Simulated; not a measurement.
# Pt4As8, a composed functional: a self-consistent calculation at fixed positions

Program: an electronic-structure code (development build), plane waves with its own PAW datasets. The cell matches entry 5910121 of the Crystallography Open Database, at 0.982 times its volume per atom.

## Input

Lengths are in Å, energies in eV and positions fractional. Keys for the starting density, mixing and convergence are left out.

```yaml
crystal:
  lattice:
    - [5.9138052, 0.0, 0.0]
    - [0.0, 5.9138052, 0.0]
    - [0.0, 0.0, 5.9138052]
  atoms:
    - { symbol: Pt, position: [0.0, 0.0, 0.0] }
    - { symbol: Pt, position: [0.5, 0.0, 0.5] }
    - { symbol: Pt, position: [0.5, 0.5, 0.0] }
    - { symbol: Pt, position: [0.0, 0.5, 0.5] }
    - { symbol: As, position: [0.384, 0.384, 0.384] }
    - { symbol: As, position: [0.116, 0.616, 0.884] }
    - { symbol: As, position: [0.884, 0.116, 0.616] }
    - { symbol: As, position: [0.616, 0.884, 0.116] }
    - { symbol: As, position: [0.616, 0.616, 0.616] }
    - { symbol: As, position: [0.884, 0.384, 0.116] }
    - { symbol: As, position: [0.116, 0.884, 0.384] }
    - { symbol: As, position: [0.384, 0.116, 0.884] }
kpoints:
  mp_grid: { grid: [3, 3, 3], shift: [0.0, 0.0, 0.0] }
magnetization:
  spin_polarized: false
scf:
  occupations: { method: fermi_dirac, width: 0.0921 }
  lower_state_search: "off"
hamiltonian:
  pseudopotentials: { kind: paw }
  xc: { exchange: { b88: 0.39, rpbe: 0.61 }, correlation: pbe }
basis:
  ecutwfc: 420
```

## Result

- Free energy: -89104.7401 eV per cell, -7425.3950 eV per atom (its zero depends on the PAW datasets)
- Energy extrapolated to zero smearing: -89104.7344 eV per cell
- Valence electrons: 192
- k-points at the start of the run: 4
- Spin: not polarised

Electrons near each atom are the smooth valence density's integral over a sphere (radii in Å: Pt 1.40, As 1.40). The spheres may overlap, only waves up to 11 Å⁻¹ are summed, and the values aren't ionic charges.

| Atom | Electrons |
|---|---|
| Pt 1 | 17.36 |
| Pt 2 | 17.36 |
| Pt 3 | 17.36 |
| Pt 4 | 17.36 |
| As 5 | 14.38 |
| As 6 | 14.38 |
| As 7 | 14.38 |
| As 8 | 14.38 |
| As 9 | 14.38 |
| As 10 | 14.38 |
| As 11 | 14.38 |
| As 12 | 14.38 |

Long-wave Fourier components of the smooth valence density, as its integral over the cell times exp(-iG·r), in electrons:

| h k l | d, Å | Re | Im |
|---|---|---|---|
| 1 1 1 | 3.414 | 12.2 | 0.00 |
| 1 1 -1 | 3.414 | 12.2 | 0.00 |
| 1 -1 1 | 3.414 | 12.2 | 0.00 |
| 1 -1 -1 | 3.414 | 12.2 | 0.00 |
| 0 0 2 | 2.957 | 51.8 | 0.00 |
| 0 2 0 | 2.957 | 51.8 | 0.00 |
| 2 0 0 | 2.957 | 51.8 | 0.00 |
| 0 2 1 | 2.645 | 48.5 | 0.00 |
| 0 2 -1 | 2.645 | -48.5 | 0.00 |
| 1 0 2 | 2.645 | 48.5 | 0.00 |
| 1 0 -2 | 2.645 | -48.5 | 0.00 |
| 2 1 0 | 2.645 | 48.5 | 0.00 |
| 2 -1 0 | 2.645 | -48.5 | 0.00 |
| 1 1 2 | 2.414 | -33.7 | 0.00 |

This state isn't known to be the ground state.
